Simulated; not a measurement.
# IrFe2Na3O6, r2SCAN: a self-consistent calculation at fixed positions

Program: an electronic-structure code (development build), plane waves with its own PAW datasets. The cell is a known structure type with other elements put in, at an estimated volume. It was generated, and needn't be a real material.

## Input

Lengths are in Å, energies in eV and positions fractional. Keys for the starting density, mixing and convergence are left out.

```yaml
crystal:
  lattice:
    - [2.662128, 4.598905, 0.0]
    - [2.662128, -4.598905, 0.0]
    - [1.82498, 0.0, -5.027732]
  atoms:
    - { symbol: Ir, position: [0.0, 0.0, 0.0] }
    - { symbol: Fe, position: [0.66744, 0.33256, 0.0] }
    - { symbol: Fe, position: [0.33256, 0.66744, 0.0] }
    - { symbol: Na, position: [0.5, 0.5, 0.5] }
    - { symbol: Na, position: [0.8322, 0.1678, 0.5] }
    - { symbol: Na, position: [0.1678, 0.8322, 0.5] }
    - { symbol: O, position: [0.6362, 0.9292, 0.2153] }
    - { symbol: O, position: [0.0708, 0.3638, 0.7847] }
    - { symbol: O, position: [0.3638, 0.0708, 0.7847] }
    - { symbol: O, position: [0.9292, 0.6362, 0.2153] }
    - { symbol: O, position: [0.7788, 0.7788, 0.7946] }
    - { symbol: O, position: [0.2212, 0.2212, 0.2054] }
kpoints:
  mp_grid: { grid: [4, 4, 4], shift: [0.0, 0.0, 0.5] }
magnetization:
  spin_polarized: false
scf:
  occupations: { method: methfessel_paxton, width: 0.017 }
  lower_state_search: "off"
hamiltonian:
  pseudopotentials: { kind: paw }
  xc: r2scan
basis:
  ecutwfc: 500
```

## Result

- Free energy: -28794.5613 eV per cell, -2399.5468 eV per atom (its zero depends on the PAW datasets)
- Energy extrapolated to zero smearing: -28794.5611 eV per cell
- Valence electrons: 112
- k-points at the start of the run: 20
- Spin: not polarised

Electrons near each atom are the smooth valence density's integral over a sphere (radii in Å: Ir 1.40, Fe 1.40, Na 1.40, O 0.95). The spheres may overlap, only waves up to 11 Å⁻¹ are summed, and the values aren't ionic charges.

| Atom | Electrons |
|---|---|
| Ir 1 | 17.61 |
| Fe 2 | 15.51 |
| Fe 3 | 15.51 |
| Na 4 | 8.72 |
| Na 5 | 8.69 |
| Na 6 | 8.69 |
| O 7 | 5.78 |
| O 8 | 5.78 |
| O 9 | 5.78 |
| O 10 | 5.78 |
| O 11 | 5.79 |
| O 12 | 5.79 |

Long-wave Fourier components of the smooth valence density, as its integral over the cell times exp(-iG·r), in electrons:

| h k l | d, Å | Re | Im |
|---|---|---|---|
| 0 0 1 | 5.028 | 25.5 | 0.00 |
| 1 -1 0 | 4.599 | 4.11 | 0.00 |
| 0 1 0 | 4.396 | 3.97 | 0.00 |
| 1 0 0 | 4.396 | 3.97 | 0.00 |
| 0 1 1 | 3.947 | 2.59 | 0.00 |
| 1 0 1 | 3.947 | 2.59 | 0.00 |
| 1 -1 1 | 3.393 | 0.23 | 0.00 |
| 1 -1 -1 | 3.393 | 0.23 | 0.00 |
| 0 1 -1 | 2.906 | -2.52 | 0.00 |
| 1 0 -1 | 2.906 | -2.52 | 0.00 |
| 1 1 1 | 2.626 | 8.94 | 0.00 |
| 1 -2 0 | 2.614 | 9.00 | 0.00 |
| 2 -1 0 | 2.614 | 9.00 | 0.00 |
| 0 1 2 | 2.534 | -5.25 | 0.00 |

This state isn't known to be the ground state.
